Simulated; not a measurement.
# Ba2Y2Ag2Te5Se, PBE: a self-consistent calculation at fixed positions

Program: an electronic-structure code (development build), plane waves with its own PAW datasets. The cell is a crystal's, with a point defect. It was generated, and needn't be a real material.

## Input

Lengths are in Å, energies in eV and positions fractional. Keys for the starting density, mixing and convergence are left out.

```yaml
crystal:
  lattice:
    - [4.485469, -0.000537, -0.105045]
    - [2.243626, -7.161821, -0.044792]
    - [0.265963, 0.011798, -11.189354]
  atoms:
    - { symbol: Ba, position: [0.762385, 0.524671, 0.758369] }
    - { symbol: Ba, position: [0.117465, 0.494408, 0.261596] }
    - { symbol: "Y", position: [0.047119, 0.003725, 0.996733] }
    - { symbol: "Y", position: [0.077285, 0.010802, 0.495497] }
    - { symbol: Ag, position: [0.421319, 0.096675, 0.74976] }
    - { symbol: Ag, position: [0.540613, 0.896207, 0.267012] }
    - { symbol: Te, position: [0.331616, 0.258391, 0.92941] }
    - { symbol: Te, position: [0.66394, 0.731091, 0.470704] }
    - { symbol: Se, position: [0.581915, 0.693992, 0.019798] }
    - { symbol: Te, position: [0.334666, 0.294492, 0.598762] }
    - { symbol: Te, position: [0.120881, 0.830534, 0.74993] }
    - { symbol: Te, position: [0.857896, 0.140049, 0.250127] }
kpoints:
  mp_grid: { grid: [4, 3, 2], shift: [0.5, 0.5, 0.5] }
magnetization:
  spin_polarized: false
scf:
  occupations: { method: fermi_dirac }
  lower_state_search: "off"
hamiltonian:
  pseudopotentials: { kind: paw }
  xc: pbe
basis:
  ecutwfc: 420
```

## Result

- Free energy: -75156.6782 eV per cell, -6263.0565 eV per atom (its zero depends on the PAW datasets)
- Energy extrapolated to zero smearing: -75156.6778 eV per cell
- Valence electrons: 176
- k-points at the start of the run: 12
- Spin: not polarised

Electrons near each atom are the smooth valence density's integral over a sphere (radii in Å: Ba 1.40, Y 1.40, Ag 1.40, Te 1.40, Se 1.40). The spheres may overlap, only waves up to 11 Å⁻¹ are summed, and the values aren't ionic charges.

| Atom | Electrons |
|---|---|
| Ba 1 | 7.47 |
| Ba 2 | 7.36 |
| Y 3 | 8.90 |
| Y 4 | 8.86 |
| Ag 5 | 18.71 |
| Ag 6 | 18.14 |
| Te 7 | 14.48 |
| Te 8 | 14.31 |
| Se 9 | 14.95 |
| Te 10 | 14.55 |
| Te 11 | 14.32 |
| Te 12 | 14.30 |

Long-wave Fourier components of the smooth valence density, as its integral over the cell times exp(-iG·r), in electrons:

| h k l | d, Å | Re | Im |
|---|---|---|---|
| 0 0 1 | 11.180 | -0.41 | 10.9 |
| 0 1 0 | 7.162 | 35.6 | 2.33 |
| 0 1 -1 | 6.036 | -15.8 | 1.01 |
| 0 1 1 | 6.025 | 11.4 | -5.52 |
| 0 0 2 | 5.590 | -17.5 | 5.09 |
| 0 1 -2 | 4.411 | -14.8 | 3.63 |
| 0 1 2 | 4.402 | -24.9 | 14.1 |
| 1 1 0 | 4.278 | -28.6 | -13.6 |
| 1 0 0 | 4.277 | -23.9 | -10.2 |
| 1 0 1 | 4.057 | 28.5 | -7.77 |
| 1 1 1 | 4.056 | -5.89 | -11.1 |
| 1 1 -1 | 3.937 | 19.8 | 0.58 |
| 1 0 -1 | 3.935 | -35.6 | 1.11 |
| 0 0 3 | 3.727 | 12.9 | 10.1 |

This state isn't known to be the ground state.
